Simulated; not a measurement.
# Pt2Nb, a composed functional: a self-consistent calculation at fixed positions

Program: an electronic-structure code (development build), plane waves with its own PAW datasets. The cell matches entry 1523673 of the Crystallography Open Database, at 1.033 times its volume per atom.

## Input

Lengths are in Å, energies in eV and positions fractional. Keys for the starting density, mixing and convergence are left out.

```yaml
crystal:
  lattice:
    - [0.0, 0.0, 3.993848]
    - [2.831376, 0.0, 0.0]
    - [1.415688, 4.275368, -1.996924]
  atoms:
    - { symbol: Pt, position: [0.337, 0.663, 0.674] }
    - { symbol: Pt, position: [0.663, 0.337, 0.326] }
    - { symbol: Nb, position: [0.0, 0.0, 0.0] }
kpoints:
  mp_grid: { grid: [3, 4, 3], shift: [0, 0, 0] }
magnetization:
  spin_polarized: false
scf:
  occupations: { method: fermi_dirac, width: 0.0208 }
hamiltonian:
  pseudopotentials: { kind: paw }
  xc:
    exchange: pbe
    correlation: pbe
    exx: [{ coeff: 0.267, omega: 0.72 }, { coeff: 0.043 }]
basis:
  ecutwfc: 420
```

## Result

The hybrid ran on the mesh above. Its free energy and density were then corrected to a 5×7×4 mesh, by adding the change that a PBE run showed between the two meshes.

- Free energy: -29606.5661 eV per cell, -9868.8554 eV per atom (its zero depends on the PAW datasets)
- Valence electrons: 49
- k-points at the start of the run: 14
- Spin: not polarised

Electrons near each atom are the smooth valence density's integral over a sphere (radii in Å: Pt 1.40, Nb 1.40). The spheres may overlap, only waves up to 11 Å⁻¹ are summed, and the values aren't ionic charges.

| Atom | Electrons |
|---|---|
| Pt 1 | 17.15 |
| Pt 2 | 17.15 |
| Nb 3 | 11.35 |

Long-wave Fourier components of the smooth valence density, as its integral over the cell times exp(-iG·r), in electrons:

| h k l | d, Å | Re | Im |
|---|---|---|---|
| 0 0 1 | 4.275 | -3.58 | 0.00 |
| 1 0 0 | 3.619 | -5.04 | 0.00 |
| 1 0 -1 | 3.619 | -5.04 | 0.00 |
| 0 1 0 | 2.688 | -4.29 | 0.00 |
| 0 1 1 | 2.688 | -4.28 | 0.00 |
| 1 0 1 | 2.320 | 20.8 | 0.00 |
| 1 0 -2 | 2.320 | 20.8 | 0.00 |
| 1 1 0 | 2.310 | 20.6 | 0.00 |
| 1 -1 -1 | 2.310 | 20.6 | 0.00 |
| 0 0 2 | 2.138 | -4.11 | 0.00 |
| 1 1 1 | 2.032 | -2.25 | 0.00 |
| 1 1 -1 | 2.032 | -2.27 | 0.00 |
| 1 -1 0 | 2.032 | -2.27 | 0.00 |
| 1 -1 -2 | 2.032 | -2.25 | 0.00 |

This state isn't known to be the ground state.
